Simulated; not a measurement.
# Au2P4, r2SCAN: a self-consistent calculation at fixed positions

Program: an electronic-structure code (development build), plane waves with its own PAW datasets. The system is an isolated atom, molecule or cluster in a periodic box.

## Input

Lengths are in Å, energies in eV and positions fractional. Keys for the starting density, mixing and convergence are left out.

```yaml
crystal:
  lattice:
    - [11.217404, 0.0, 0.0]
    - [0.0, 11.365216, 0.0]
    - [0.0, 0.0, 10.252316]
  atoms:
    - { symbol: Au, position: [0.404737567, 0.315383106, 0.465021974] }
    - { symbol: P, position: [0.680461083, 0.50580552, 0.349618293] }
    - { symbol: P, position: [0.554624292, 0.50357636, 0.509062155] }
    - { symbol: P, position: [0.548920916, 0.684616894, 0.573708363] }
    - { symbol: Au, position: [0.319538917, 0.55035236, 0.399152046] }
    - { symbol: P, position: [0.637942121, 0.418080543, 0.650381707] }
kpoints:
  mp_grid: { grid: [1, 1, 1], shift: [0.0, 0.0, 0.0] }
magnetization:
  spin_polarized: false
scf:
  occupations: { method: fermi_dirac }
  lower_state_search: "off"
hamiltonian:
  pseudopotentials: { kind: paw }
  xc: r2scan
basis:
  ecutwfc: 500
```

## Result

- Free energy: -29352.8477 eV per cell, -4892.1413 eV per atom (its zero depends on the PAW datasets)
- Energy extrapolated to zero smearing: -29352.7396 eV per cell
- Valence electrons: 58
- k-points at the start of the run: 1
- Spin: not polarised

Electrons near each atom are the smooth valence density's integral over a sphere (radii in Å: Au 1.40, P 1.39). The spheres may overlap, only waves up to 11 Å⁻¹ are summed, and the values aren't ionic charges.

| Atom | Electrons |
|---|---|
| Au 1 | 17.62 |
| P 2 | 4.08 |
| P 3 | 5.10 |
| P 4 | 4.09 |
| Au 5 | 17.61 |
| P 6 | 4.35 |

Long-wave Fourier components of the smooth valence density, as its integral over the cell times exp(-iG·r), in electrons:

| h k l | d, Å | Re | Im |
|---|---|---|---|
| 0 1 0 | 11.365 | -39.9 | -8.85 |
| 1 0 0 | 11.217 | -36.5 | -16.2 |
| 0 0 1 | 10.252 | -46.3 | -12.4 |
| 1 1 0 | 7.984 | 18.9 | 19.0 |
| 1 -1 0 | 7.984 | 26.8 | 2.08 |
| 0 1 1 | 7.613 | 30.4 | 19.6 |
| 0 1 -1 | 7.613 | 30.9 | -1.95 |
| 1 0 1 | 7.568 | 18.5 | 20.5 |
| 1 0 -1 | 7.568 | 41.9 | 10.9 |
| 1 1 1 | 6.299 | -2.40 | -22.4 |
| 1 1 -1 | 6.299 | -24.2 | -14.3 |
| 1 -1 1 | 6.299 | -16.0 | -5.74 |
| 1 -1 -1 | 6.299 | -30.1 | 1.96 |
| 0 2 0 | 5.683 | 8.81 | 2.43 |

This state isn't known to be the ground state.
